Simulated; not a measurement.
# PdHgCl6Cs2, r2SCAN with spin-orbit coupling: a self-consistent calculation at fixed positions

Program: an electronic-structure code (development build), plane waves with its own PAW datasets. The cell matches entry 1534699 of the Crystallography Open Database, at 1.032 times its volume per atom.

## Input

Lengths are in Å, energies in eV and positions fractional. Keys for the starting density, mixing and convergence are left out.

```yaml
crystal:
  lattice:
    - [0.0, 7.511643, 0.0]
    - [7.511643, 0.0, 0.0]
    - [3.755821, 3.755821, -5.495264]
  atoms:
    - { symbol: Pd, position: [0.0, 0.0, 0.0] }
    - { symbol: Hg, position: [0.5, 0.5, 0.0] }
    - { symbol: Cl, position: [0.288, 0.288, 0.424] }
    - { symbol: Cl, position: [0.712, 0.712, 0.576] }
    - { symbol: Cs, position: [0.75, 0.25, 0.5] }
    - { symbol: Cs, position: [0.25, 0.75, 0.5] }
    - { symbol: Cl, position: [0.218, 0.218, 0.0] }
    - { symbol: Cl, position: [0.218, 0.782, 0.0] }
    - { symbol: Cl, position: [0.782, 0.782, 0.0] }
    - { symbol: Cl, position: [0.782, 0.218, 0.0] }
kpoints:
  mp_grid: { grid: [3, 3, 4], shift: [0.5, 0.5, 0.0] }
magnetization:
  noncollinear: true
  spin_orbit: true
scf:
  occupations: { method: gaussian, width: 0.1606 }
hamiltonian:
  pseudopotentials: { kind: paw_fr }
  xc: r2scan
basis:
  ecutwfc: 500
```

## Result

- Free energy: -38640.7417 eV per cell, -3864.0742 eV per atom (its zero depends on the PAW datasets)
- Energy extrapolated to zero smearing: -38640.7417 eV per cell
- Valence electrons: 98
- k-points at the start of the run: 14
- Spin: spinor wavefunctions, with every site's spin moment under 0.01 μB

Electrons near each atom are the smooth valence density's integral over a sphere (radii in Å: Pd 1.40, Hg 1.40, Cl 1.28, Cs 1.40). The spheres may overlap, only waves up to 11 Å⁻¹ are summed, and the values aren't ionic charges.

| Atom | Electrons |
|---|---|
| Pd 1 | 17.36 |
| Hg 2 | 18.57 |
| Cl 3 | 6.23 |
| Cl 4 | 6.23 |
| Cs 5 | 6.67 |
| Cs 6 | 6.67 |
| Cl 7 | 6.25 |
| Cl 8 | 6.25 |
| Cl 9 | 6.25 |
| Cl 10 | 6.25 |

Long-wave Fourier components of the smooth valence density, as its integral over the cell times exp(-iG·r), in electrons:

| h k l | d, Å | Re | Im |
|---|---|---|---|
| 0 1 0 | 6.202 | 0.45 | 0.00 |
| 0 1 1 | 6.202 | 0.45 | 0.00 |
| 1 0 0 | 6.202 | 0.45 | 0.00 |
| 1 0 1 | 6.202 | 0.45 | 0.00 |
| 0 0 1 | 5.495 | 33.0 | 0.00 |
| 1 1 1 | 5.311 | 32.3 | 0.00 |
| 1 -1 0 | 5.311 | 32.3 | 0.00 |
| 1 1 0 | 3.819 | 29.4 | 0.00 |
| 1 1 2 | 3.819 | 29.4 | 0.00 |
| 1 -1 1 | 3.819 | 29.4 | 0.00 |
| 1 -1 -1 | 3.819 | 29.4 | 0.00 |
| 0 2 1 | 3.756 | 28.7 | 0.00 |
| 2 0 1 | 3.756 | 28.7 | 0.00 |
| 0 1 2 | 3.293 | 7.40 | 0.00 |

This state isn't known to be the ground state.
